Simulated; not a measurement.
# La3Mg3Ag3, PBE: a self-consistent calculation at fixed positions

Program: an electronic-structure code (development build), plane waves with its own PAW datasets. The cell is a known structure type with other elements put in, then strained and with its atoms displaced. It was generated, and needn't be a real material.

## Input

Lengths are in Å, energies in eV and positions fractional. Keys for the starting density, mixing and convergence are left out.

```yaml
crystal:
  lattice:
    - [8.009063, 0.046038, -0.009309]
    - [-3.964662, 6.910603, -0.036548]
    - [-0.00508, -0.02596, 4.397297]
  atoms:
    - { symbol: La, position: [0.577742, 0.98293, 0.043248] }
    - { symbol: La, position: [0.403414, 0.399223, 0.019059] }
    - { symbol: La, position: [0.042743, 0.5946, 0.028394] }
    - { symbol: Mg, position: [0.226697, 0.918005, 0.52892] }
    - { symbol: Mg, position: [0.772023, 0.785563, 0.439917] }
    - { symbol: Mg, position: [0.99804, 0.270111, 0.430478] }
    - { symbol: Ag, position: [0.385171, 0.726896, 0.521334] }
    - { symbol: Ag, position: [0.653768, 0.301895, 0.45743] }
    - { symbol: Ag, position: [0.046269, 0.000931, 0.065789] }
kpoints:
  mp_grid: { grid: [3, 3, 4], shift: [0.0, 0.5, 0.5] }
magnetization:
  spin_polarized: false
scf:
  occupations: { method: fermi_dirac }
  lower_state_search: "off"
hamiltonian:
  pseudopotentials: { kind: paw }
  xc: pbe
basis:
  ecutwfc: 420
```

## Result

- Free energy: -47293.7440 eV per cell, -5254.8604 eV per atom (its zero depends on the PAW datasets)
- Energy extrapolated to zero smearing: -47293.5902 eV per cell
- Valence electrons: 120
- k-points at the start of the run: 18
- Spin: not polarised

Electrons near each atom are the smooth valence density's integral over a sphere (radii in Å: La 1.40, Mg 1.40, Ag 1.40). The spheres may overlap, only waves up to 11 Å⁻¹ are summed, and the values aren't ionic charges.

| Atom | Electrons |
|---|---|
| La 1 | 8.27 |
| La 2 | 8.14 |
| La 3 | 8.23 |
| Mg 4 | 9.13 |
| Mg 5 | 8.91 |
| Mg 6 | 8.93 |
| Ag 7 | 18.27 |
| Ag 8 | 18.07 |
| Ag 9 | 18.11 |

Long-wave Fourier components of the smooth valence density, as its integral over the cell times exp(-iG·r), in electrons:

| h k l | d, Å | Re | Im |
|---|---|---|---|
| 1 0 0 | 6.970 | -1.07 | -5.32 |
| 0 1 0 | 6.933 | 12.6 | 5.70 |
| 1 -1 0 | 6.901 | -5.53 | -1.09 |
| 0 0 1 | 4.397 | -20.2 | -17.1 |
| 1 1 0 | 4.023 | 29.2 | -9.06 |
| 2 -1 0 | 4.004 | 25.3 | -3.88 |
| 1 -2 0 | 3.983 | 25.1 | -5.14 |
| 0 1 -1 | 3.733 | 15.3 | -0.52 |
| 1 0 -1 | 3.732 | 11.3 | -0.09 |
| 1 -1 1 | 3.715 | 20.4 | -9.63 |
| 1 0 1 | 3.706 | 25.4 | -14.9 |
| 1 -1 -1 | 3.702 | 22.3 | 1.89 |
| 0 1 1 | 3.693 | 2.43 | -8.43 |
| 2 0 0 | 3.485 | 10.3 | -8.89 |

This state isn't known to be the ground state.
